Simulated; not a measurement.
# Cu4Si4Dy4, r2SCAN: a self-consistent calculation at fixed positions

Program: an electronic-structure code (development build), plane waves with its own PAW datasets. The cell matches entry 1542217 of the Crystallography Open Database, at 1.036 times its volume per atom.

## Input

Lengths are in Å, energies in eV and positions fractional. Keys for the starting density, mixing and convergence are left out.

```yaml
crystal:
  lattice:
    - [2.09746969, 3.63292273, 0.0]
    - [6.29240907, -3.63292273, 0.0]
    - [0.0, 0.0, 7.50353846]
  atoms:
    - { symbol: Cu, position: [0.0, 0.3333, 0.25], spin: 1.0 }
    - { symbol: Cu, position: [0.5, 0.8333, 0.25], spin: 1.0 }
    - { symbol: Cu, position: [0.49995, 0.16665, 0.75], spin: 1.0 }
    - { symbol: Cu, position: [0.99995, 0.66665, 0.75], spin: 1.0 }
    - { symbol: Si, position: [0.0, 0.3333, 0.75] }
    - { symbol: Si, position: [0.5, 0.8333, 0.75] }
    - { symbol: Si, position: [0.49995, 0.16665, 0.25] }
    - { symbol: Si, position: [0.99995, 0.66665, 0.25] }
    - { symbol: Dy, position: [0.0, 0.0, 0.0], spin: 5.0 }
    - { symbol: Dy, position: [0.5, 0.5, 0.0], spin: 5.0 }
    - { symbol: Dy, position: [0.0, 0.0, 0.5], spin: 5.0 }
    - { symbol: Dy, position: [0.5, 0.5, 0.5], spin: 5.0 }
kpoints:
  mp_grid: { grid: [4, 3, 3], shift: [0.0, 0.5, 0.5] }
magnetization:
  spin_polarized: true
scf:
  occupations: { method: gaussian, width: 0.0386 }
hamiltonian:
  pseudopotentials: { kind: paw }
  xc: r2scan
basis:
  ecutwfc: 500
```

## Result

- Free energy: -71562.0043 eV per cell, -5963.5004 eV per atom (its zero depends on the PAW datasets)
- Energy extrapolated to zero smearing: -71561.9982 eV per cell
- Valence electrons: 172
- k-points at the start of the run: 19 (the crystal's symmetry wasn't imposed)
- Spin: collinear
- Total spin moment of the cell: about 19.7 μB

Electrons near each atom are the smooth valence density's integral over a sphere (radii in Å: Cu 1.40, Si 1.40, Dy 1.40). The spheres may overlap, only waves up to 11 Å⁻¹ are summed, and the values aren't ionic charges. The spin moments are the program's own, from other spheres that don't overlap.

| Atom | Electrons | Spin moment, μB |
|---|---|---|
| Cu 1 | 18.76 | 0.01 |
| Cu 2 | 18.76 | 0.00 |
| Cu 3 | 18.76 | 0.00 |
| Cu 4 | 18.76 | 0.01 |
| Si 5 | 3.49 | -0.01 |
| Si 6 | 3.49 | -0.01 |
| Si 7 | 3.49 | -0.01 |
| Si 8 | 3.49 | -0.01 |
| Dy 9 | 17.73 | 4.90 |
| Dy 10 | 17.74 | 4.87 |
| Dy 11 | 17.74 | 4.88 |
| Dy 12 | 17.74 | 4.87 |

Long-wave Fourier components of the smooth valence density, as its integral over the cell times exp(-iG·r), in electrons:

| h k l | d, Å | Re | Im |
|---|---|---|---|
| 0 0 2 | 3.752 | -13.3 | 0.00 |
| 1 1 0 | 3.633 | 21.5 | -0.01 |
| 0 2 0 | 3.633 | 21.5 | -0.01 |
| 1 -1 0 | 3.633 | 21.6 | 0.00 |
| 1 1 1 | 3.270 | -47.6 | -0.01 |
| 1 1 -1 | 3.270 | 47.5 | 0.01 |
| 0 2 1 | 3.270 | 47.5 | 0.01 |
| 0 2 -1 | 3.270 | -47.5 | -0.01 |
| 1 -1 1 | 3.270 | 47.6 | 0.00 |
| 1 -1 -1 | 3.270 | -47.6 | 0.00 |
| 1 1 2 | 2.610 | 73.4 | 0.01 |
| 1 1 -2 | 2.610 | 73.4 | 0.01 |
| 0 2 2 | 2.610 | 73.4 | 0.01 |
| 0 2 -2 | 2.610 | 73.3 | 0.01 |

This state isn't known to be the ground state. An open f shell has many self-consistent states, and a run often ends in a higher one.
